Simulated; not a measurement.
# Ca2H2Br2, a composed functional: a self-consistent calculation at fixed positions

Program: an electronic-structure code (development build), plane waves with its own PAW datasets. The cell is strained, with displaced atoms. It was generated, and needn't be a real material.

## Input

Lengths are in Å, energies in eV and positions fractional. Keys for the starting density, mixing and convergence are left out.

```yaml
crystal:
  lattice:
    - [3.928865, -0.088903, -0.090745]
    - [-0.088903, 3.947702, -0.108349]
    - [-0.186078, -0.222175, 8.15662]
  atoms:
    - { symbol: Ca, position: [0.952342, 0.471369, 0.157826] }
    - { symbol: Ca, position: [0.426717, 0.938041, 0.836306] }
    - { symbol: H, position: [0.95438, 0.963824, 0.987725] }
    - { symbol: H, position: [0.507989, 0.519834, 0.993399] }
    - { symbol: Br, position: [0.902516, 0.568841, 0.678603] }
    - { symbol: Br, position: [0.492035, 0.00238, 0.300619] }
kpoints:
  mp_grid: { grid: [5, 5, 3], shift: [0.5, 0.5, 0.5] }
magnetization:
  spin_polarized: false
scf:
  occupations: { method: fermi_dirac }
  lower_state_search: "off"
hamiltonian:
  pseudopotentials: { kind: paw }
  xc:
    exchange: { pbe: { weight: 1.0, kappa: 1.25, mu: 0.1867 } }
    correlation: lda
basis:
  ecutwfc: 420
```

## Result

- Free energy: -9321.2468 eV per cell, -1553.5411 eV per atom (its zero depends on the PAW datasets)
- Energy extrapolated to zero smearing: -9321.2468 eV per cell
- Valence electrons: 36
- k-points at the start of the run: 38
- Spin: not polarised

Electrons near each atom are the smooth valence density's integral over a sphere (radii in Å: Ca 1.40, H 0.66, Br 1.40). The spheres may overlap, only waves up to 11 Å⁻¹ are summed, and the values aren't ionic charges.

| Atom | Electrons |
|---|---|
| Ca 1 | 8.40 |
| Ca 2 | 8.47 |
| H 3 | 0.70 |
| H 4 | 0.70 |
| Br 5 | 6.21 |
| Br 6 | 6.18 |

Long-wave Fourier components of the smooth valence density, as its integral over the cell times exp(-iG·r), in electrons:

| h k l | d, Å | Re | Im |
|---|---|---|---|
| 0 0 1 | 8.140 | 6.86 | 0.01 |
| 0 0 2 | 4.070 | -10.3 | -0.83 |
| 0 1 0 | 3.940 | 0.01 | 3.48 |
| 1 0 0 | 3.922 | -0.41 | 1.59 |
| 0 1 -1 | 3.627 | 4.60 | -3.20 |
| 1 0 -1 | 3.602 | -1.62 | 2.38 |
| 0 1 1 | 3.471 | -4.61 | 3.83 |
| 1 0 1 | 3.470 | 1.97 | -4.47 |
| 0 1 -2 | 2.914 | 0.96 | -14.2 |
| 1 0 -2 | 2.894 | -3.95 | 12.3 |
| 1 -1 0 | 2.848 | -13.0 | -3.35 |
| 1 0 2 | 2.759 | 5.49 | -11.8 |
| 0 1 2 | 2.755 | -2.62 | 11.3 |
| 1 1 0 | 2.717 | -11.1 | -6.49 |

This state isn't known to be the ground state.
